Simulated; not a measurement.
# O9C3Ca2Na2, r2SCAN: a self-consistent calculation at fixed positions

Program: an electronic-structure code (development build), plane waves with its own PAW datasets. The cell is strained, with displaced atoms. It was generated, and needn't be a real material.

## Input

Lengths are in Å, energies in eV and positions fractional. Keys for the starting density, mixing and convergence are left out.

```yaml
crystal:
  lattice:
    - [-5.030671, -0.00307, -0.001078]
    - [-0.002645, -5.605861, 3.611316]
    - [0.00419, 5.610748, 3.618906]
  atoms:
    - { symbol: O, position: [0.475734, 0.865597, 0.271091] }
    - { symbol: O, position: [0.505203, 0.257556, 0.867518] }
    - { symbol: O, position: [0.287761, 0.87885, 0.576554] }
    - { symbol: O, position: [0.727926, 0.575382, 0.877241] }
    - { symbol: O, position: [0.749142, 0.867029, 0.557179] }
    - { symbol: O, position: [0.277341, 0.575802, 0.87925] }
    - { symbol: C, position: [0.494382, 0.875352, 0.470622] }
    - { symbol: C, position: [0.511211, 0.483142, 0.888043] }
    - { symbol: O, position: [0.002419, 0.032169, 0.062924] }
    - { symbol: O, position: [0.010608, 0.24587, 0.42562] }
    - { symbol: O, position: [0.014843, 0.416744, 0.214876] }
    - { symbol: C, position: [0.996526, 0.227341, 0.214586] }
    - { symbol: Ca, position: [0.993165, 0.226727, 0.797622] }
    - { symbol: Ca, position: [0.013653, 0.785848, 0.226202] }
    - { symbol: Na, position: [0.514068, 0.921971, 0.924024] }
    - { symbol: Na, position: [0.009718, 0.616778, 0.623664] }
kpoints:
  mp_grid: { grid: [4, 3, 3], shift: [0.5, 0.5, 0.0] }
magnetization:
  spin_polarized: false
scf:
  occupations: { method: fermi_dirac }
  lower_state_search: "off"
hamiltonian:
  pseudopotentials: { kind: paw }
  xc: r2scan
basis:
  ecutwfc: 500
```

## Result

- Free energy: -12503.3426 eV per cell, -781.4589 eV per atom (its zero depends on the PAW datasets)
- Energy extrapolated to zero smearing: -12503.3426 eV per cell
- Valence electrons: 104
- k-points at the start of the run: 18
- Spin: not polarised

Electrons near each atom are the smooth valence density's integral over a sphere (radii in Å: O 0.95, C 1.06, Ca 1.40, Na 1.40). The spheres may overlap, only waves up to 11 Å⁻¹ are summed, and the values aren't ionic charges.

| Atom | Electrons |
|---|---|
| O 1 | 5.94 |
| O 2 | 5.76 |
| O 3 | 6.04 |
| O 4 | 6.01 |
| O 5 | 5.84 |
| O 6 | 5.91 |
| C 7 | 5.58 |
| C 8 | 5.30 |
| O 9 | 6.00 |
| O 10 | 5.88 |
| O 11 | 6.01 |
| C 12 | 5.81 |
| Ca 13 | 8.37 |
| Ca 14 | 8.46 |
| Na 15 | 8.29 |
| Na 16 | 8.47 |

Long-wave Fourier components of the smooth valence density, as the integral over the cell of the density times exp(-iG·r), in electrons:

| h k l | d, Å | Re | Im |
|---|---|---|---|
| 0 0 1 | 6.081 | 7.29 | 8.24 |
| 0 1 0 | 6.073 | 5.83 | 10.1 |
| 0 1 -1 | 5.608 | -7.76 | 0.15 |
| 1 0 0 | 5.031 | 14.9 | -1.38 |
| 1 0 -1 | 3.878 | -7.20 | 12.8 |
| 1 1 0 | 3.875 | -9.46 | -11.3 |
| 1 0 1 | 3.874 | -11.2 | -10.8 |
| 1 -1 0 | 3.874 | -10.9 | 11.8 |
| 1 1 -1 | 3.747 | 12.7 | 0.83 |
| 1 -1 1 | 3.743 | 11.3 | -0.10 |
| 0 1 1 | 3.615 | -1.61 | -15.8 |
| 0 1 -2 | 3.323 | -2.32 | 10.6 |
| 0 2 -1 | 3.319 | -3.61 | -11.7 |
| 0 0 2 | 3.040 | -2.27 | 8.78 |

This state isn't known to be the ground state.
